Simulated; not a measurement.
# I6ReRb2, a composed functional: a self-consistent calculation at fixed positions

Program: an electronic-structure code (development build), plane waves with its own PAW datasets. The cell is a crystal's, with a point defect. It was generated, and needn't be a real material.

## Input

Lengths are in Å, energies in eV and positions fractional. Keys for the starting density, mixing and convergence are left out.

```yaml
crystal:
  lattice:
    - [3.876102, 6.837134, 0.033421]
    - [-3.829402, 6.810172, 0.053005]
    - [-0.015418, 0.039283, 6.11972]
  atoms:
    - { symbol: I, position: [0.013375, 0.018424, 0.014235] }
    - { symbol: I, position: [0.285291, 0.846013, 0.235406] }
    - { symbol: I, position: [0.861184, 0.307166, 0.239829] }
    - { symbol: I, position: [0.86502, 0.82356, 0.197878] }
    - { symbol: I, position: [0.166957, 0.153326, 0.765219] }
    - { symbol: I, position: [0.191603, 0.703536, 0.774801] }
    - { symbol: Re, position: [0.681348, 0.147989, 0.775069] }
    - { symbol: Rb, position: [0.326992, 0.321855, 0.310357] }
    - { symbol: Rb, position: [0.666755, 0.671875, 0.738725] }
kpoints:
  mp_grid: { grid: [3, 3, 3], shift: [0.0, 0.0, 0.5] }
magnetization:
  spin_polarized: false
scf:
  occupations: { method: gaussian, width: 0.0102 }
  lower_state_search: "off"
hamiltonian:
  pseudopotentials: { kind: paw }
  xc: { exchange: { b88: 0.72, slater: 0.28 }, correlation: lyp }
basis:
  ecutwfc: 420
```

## Result

- Free energy: -62025.9729 eV per cell, -6891.7748 eV per atom (its zero depends on the PAW datasets)
- Energy extrapolated to zero smearing: -62025.9721 eV per cell
- Valence electrons: 135
- k-points at the start of the run: 14
- Spin: not polarised

Electrons near each atom are the smooth valence density's integral over a sphere (radii in Å: I 1.40, Re 1.40, Rb 1.40). The spheres may overlap, only waves up to 11 Å⁻¹ are summed, and the values aren't ionic charges.

| Atom | Electrons |
|---|---|
| I 1 | 15.96 |
| I 2 | 15.52 |
| I 3 | 15.33 |
| I 4 | 15.21 |
| I 5 | 15.29 |
| I 6 | 15.24 |
| Re 7 | 13.26 |
| Rb 8 | 7.44 |
| Rb 9 | 7.45 |

Long-wave Fourier components of the smooth valence density, as the integral over the cell of the density times exp(-iG·r), in electrons:

| h k l | d, Å | Re | Im |
|---|---|---|---|
| 1 1 0 | 6.823 | 30.2 | -6.29 |
| 1 0 0 | 6.730 | 31.4 | -8.39 |
| 0 1 0 | 6.690 | 30.2 | 1.47 |
| 0 0 1 | 6.119 | 24.1 | -2.10 |
| 1 1 1 | 4.585 | 9.74 | -1.52 |
| 0 1 1 | 4.540 | 23.9 | 4.07 |
| 1 0 1 | 4.532 | 27.4 | -7.01 |
| 1 1 -1 | 4.527 | 21.8 | 1.59 |
| 1 0 -1 | 4.523 | 8.07 | 10.6 |
| 0 1 -1 | 4.491 | 10.9 | 3.11 |
| 2 1 0 | 3.929 | 0.05 | -13.6 |
| 1 2 0 | 3.905 | -1.84 | 4.25 |
| 1 -1 0 | 3.853 | 1.51 | -2.93 |
| 2 2 0 | 3.412 | -17.4 | -5.83 |

This state isn't known to be the ground state.
